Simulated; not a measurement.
# ReN4F6CdBr2, a composed functional: a self-consistent calculation at fixed positions

Program: an electronic-structure code (development build), plane waves with its own PAW datasets. The cell is a stack of two films. It was generated, and needn't be a real material.

## Input

Lengths are in Å, energies in eV and positions fractional. Keys for the starting density, mixing and convergence are left out.

```yaml
crystal:
  lattice:
    - [4.403168, -0.031901, -0.028046]
    - [-0.043672, 6.110703, 0.043981]
    - [-0.077776, 0.089092, 12.087386]
  atoms:
    - { symbol: Re, position: [0.901544, 0.492386, 0.233692] }
    - { symbol: "N", position: [0.604928, 0.973858, 0.093364] }
    - { symbol: "N", position: [0.267319, 0.006113, 0.371166] }
    - { symbol: F, position: [0.159797, 0.713828, 0.167818] }
    - { symbol: F, position: [0.145955, 0.498927, 0.36088] }
    - { symbol: F, position: [0.139514, 0.294928, 0.140836] }
    - { symbol: F, position: [0.682355, 0.760603, 0.280217] }
    - { symbol: F, position: [0.702954, 0.526283, 0.076366] }
    - { symbol: F, position: [0.680459, 0.271879, 0.280098] }
    - { symbol: Cd, position: [0.952404, 0.322465, 0.720722] }
    - { symbol: "N", position: [0.982073, 0.584535, 0.599448] }
    - { symbol: "N", position: [0.960665, 0.058439, 0.822741] }
    - { symbol: Br, position: [0.449791, 0.517046, 0.807952] }
    - { symbol: Br, position: [0.450863, 0.082325, 0.621948] }
kpoints:
  mp_grid: { grid: [4, 3, 2], shift: [0.0, 0.5, 0.0] }
magnetization:
  spin_polarized: false
scf:
  occupations: { method: gaussian, width: 0.0502 }
  lower_state_search: "off"
hamiltonian:
  pseudopotentials: { kind: paw }
  xc: { exchange: rpbe, correlation: lyp }
basis:
  ecutwfc: 420
```

## Result

- Free energy: -31091.0815 eV per cell, -2220.7915 eV per atom (its zero depends on the PAW datasets)
- Energy extrapolated to zero smearing: -31091.0477 eV per cell
- Valence electrons: 111
- k-points at the start of the run: 14
- Spin: not polarised

Electrons near each atom are the smooth valence density's integral over a sphere (radii in Å: Re 1.40, N 1.02, F 0.96, Cd 1.40, Br 1.40). The spheres may overlap, only waves up to 11 Å⁻¹ are summed, and the values aren't ionic charges.

| Atom | Electrons |
|---|---|
| Re 1 | 14.31 |
| N 2 | 3.95 |
| N 3 | 4.00 |
| F 4 | 6.66 |
| F 5 | 6.68 |
| F 6 | 6.62 |
| F 7 | 6.60 |
| F 8 | 6.58 |
| F 9 | 6.77 |
| Cd 10 | 18.88 |
| N 11 | 4.18 |
| N 12 | 4.24 |
| Br 13 | 5.92 |
| Br 14 | 5.84 |

Long-wave Fourier components of the smooth valence density, as its integral over the cell times exp(-iG·r), in electrons:

| h k l | d, Å | Re | Im |
|---|---|---|---|
| 0 0 1 | 12.086 | 1.34 | -16.7 |
| 0 1 0 | 6.110 | -28.4 | -16.1 |
| 0 0 2 | 6.043 | -46.3 | -17.3 |
| 0 1 1 | 5.485 | 14.7 | 12.7 |
| 0 1 -1 | 5.421 | -20.5 | -6.32 |
| 1 0 0 | 4.403 | 23.9 | 10.1 |
| 0 1 2 | 4.328 | 13.3 | 20.1 |
| 0 1 -2 | 4.266 | 20.8 | 7.56 |
| 1 0 -1 | 4.154 | -5.59 | 0.98 |
| 1 0 1 | 4.120 | -0.49 | 10.2 |
| 0 0 3 | 4.029 | 4.93 | -7.52 |
| 1 -1 0 | 3.596 | -22.4 | 5.52 |
| 1 0 -2 | 3.580 | -23.7 | -3.07 |
| 1 1 0 | 3.548 | -16.8 | -19.1 |

This state isn't known to be the ground state.
